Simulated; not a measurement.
# Cu5Tb, PBEsol: a self-consistent calculation at fixed positions

Program: an electronic-structure code (development build), plane waves with its own PAW datasets. The cell is a known structure type with other elements put in, at an estimated volume. It was generated, and needn't be a real material.

## Input

Lengths are in Å, energies in eV and positions fractional. Keys for the starting density, mixing and convergence are left out.

```yaml
crystal:
  lattice:
    - [4.986507, 0.0, 0.0]
    - [-2.493254, 4.318445, 0.0]
    - [0.0, 0.0, 4.081862]
  atoms:
    - { symbol: Cu, position: [0.5, 0.0, 0.5] }
    - { symbol: Cu, position: [0.5, 0.5, 0.5] }
    - { symbol: Cu, position: [0.0, 0.5, 0.5] }
    - { symbol: Cu, position: [0.3333, 0.6667, 0.0] }
    - { symbol: Cu, position: [0.6666, 0.3333, 0.0] }
    - { symbol: Tb, position: [0.0, 0.0, 0.0] }
kpoints:
  mp_grid: { grid: [4, 4, 5], shift: [0.0, 0.0, 0.5] }
magnetization:
  spin_polarized: false
scf:
  occupations: { method: fermi_dirac }
  lower_state_search: "off"
hamiltonian:
  pseudopotentials: { kind: paw }
  xc: pbesol
basis:
  ecutwfc: 420
```

## Result

- Free energy: -42776.9911 eV per cell, -7129.4985 eV per atom (its zero depends on the PAW datasets)
- Energy extrapolated to zero smearing: -42776.5348 eV per cell
- Valence electrons: 114
- k-points at the start of the run: 21
- Spin: not polarised

Electrons near each atom are the smooth valence density's integral over a sphere (radii in Å: Cu 1.40, Tb 1.40). The spheres may overlap, only waves up to 11 Å⁻¹ are summed, and the values aren't ionic charges.

| Atom | Electrons |
|---|---|
| Cu 1 | 18.88 |
| Cu 2 | 18.87 |
| Cu 3 | 18.87 |
| Cu 4 | 18.79 |
| Cu 5 | 18.79 |
| Tb 6 | 16.91 |

Long-wave Fourier components of the smooth valence density, as its integral over the cell times exp(-iG·r), in electrons:

| h k l | d, Å | Re | Im |
|---|---|---|---|
| 0 1 0 | 4.318 | -18.6 | 0.00 |
| 1 0 0 | 4.318 | -18.6 | -0.01 |
| 1 -1 0 | 4.318 | -18.6 | -0.01 |
| 0 0 1 | 4.082 | -2.10 | 0.00 |
| 0 1 1 | 2.966 | 11.6 | 0.00 |
| 0 1 -1 | 2.966 | 11.6 | 0.00 |
| 1 0 1 | 2.966 | 11.6 | 0.00 |
| 1 0 -1 | 2.966 | 11.6 | 0.00 |
| 1 -1 1 | 2.966 | 11.6 | 0.00 |
| 1 -1 -1 | 2.966 | 11.6 | 0.00 |
| 1 1 0 | 2.493 | 23.1 | 0.01 |
| 1 -2 0 | 2.493 | 23.1 | 0.01 |
| 2 -1 0 | 2.493 | 23.1 | 0.02 |
| 0 2 0 | 2.159 | 32.5 | 0.00 |

This state isn't known to be the ground state.
